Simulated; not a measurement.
# Ag2Te3Ga2, r2SCAN: a self-consistent calculation at fixed positions

Program: an electronic-structure code (development build), plane waves with its own PAW datasets. The cell is a crystal's, with a point defect. It was generated, and needn't be a real material.

## Input

Lengths are in Å, energies in eV and positions fractional. Keys for the starting density, mixing and convergence are left out.

```yaml
crystal:
  lattice:
    - [0.137534, 6.095547, -0.01937]
    - [6.006152, 0.137534, 0.153932]
    - [2.925696, 3.134931, -5.79307]
  atoms:
    - { symbol: Ag, position: [0.014363, 0.017448, 0.95925] }
    - { symbol: Ag, position: [0.703213, 0.255928, 0.494771] }
    - { symbol: Te, position: [0.637967, 0.115167, 0.25858] }
    - { symbol: Te, position: [0.833893, 0.847318, 0.798141] }
    - { symbol: Te, position: [0.15298, 0.587821, 0.233738] }
    - { symbol: Ga, position: [0.498574, 0.529287, 0.00097] }
    - { symbol: Ga, position: [0.203906, 0.714471, 0.525269] }
kpoints:
  mp_grid: { grid: [4, 4, 3], shift: [0.0, 0.0, 0.0] }
magnetization:
  spin_polarized: false
scf:
  occupations: { method: fermi_dirac }
  lower_state_search: "off"
hamiltonian:
  pseudopotentials: { kind: paw }
  xc: r2scan
basis:
  ecutwfc: 500
```

## Result

- Free energy: -43769.4211 eV per cell, -6252.7744 eV per atom (its zero depends on the PAW datasets)
- Energy extrapolated to zero smearing: -43769.3984 eV per cell
- Valence electrons: 112
- k-points at the start of the run: 26
- Spin: not polarised

Electrons near each atom are the smooth valence density's integral over a sphere (radii in Å: Ag 1.40, Te 1.40, Ga 1.40). The spheres may overlap, only waves up to 11 Å⁻¹ are summed, and the values aren't ionic charges.

| Atom | Electrons |
|---|---|
| Ag 1 | 18.19 |
| Ag 2 | 18.17 |
| Te 3 | 14.29 |
| Te 4 | 14.42 |
| Te 5 | 14.45 |
| Ga 6 | 12.51 |
| Ga 7 | 11.82 |

Long-wave Fourier components of the smooth valence density, as its integral over the cell times exp(-iG·r), in electrons:

| h k l | d, Å | Re | Im |
|---|---|---|---|
| 0 0 1 | 5.854 | 4.33 | -8.71 |
| 0 1 0 | 5.450 | 8.45 | 3.79 |
| 1 0 1 | 5.421 | 0.45 | 7.44 |
| 1 0 0 | 5.386 | 9.18 | 14.1 |
| 0 1 1 | 5.230 | -5.57 | 22.5 |
| 1 1 1 | 4.374 | 13.2 | -9.68 |
| 1 -1 0 | 4.178 | -10.1 | 4.20 |
| 1 1 0 | 3.558 | 40.7 | 35.2 |
| 1 -1 1 | 3.469 | 52.9 | 40.2 |
| 1 1 2 | 3.453 | 44.9 | -22.1 |
| 0 1 -1 | 3.350 | 17.8 | -1.64 |
| 1 -1 -1 | 3.337 | 42.7 | -23.9 |
| 1 0 2 | 3.298 | -13.2 | 2.92 |
| 1 0 -1 | 3.274 | 13.9 | -13.4 |

This state isn't known to be the ground state.
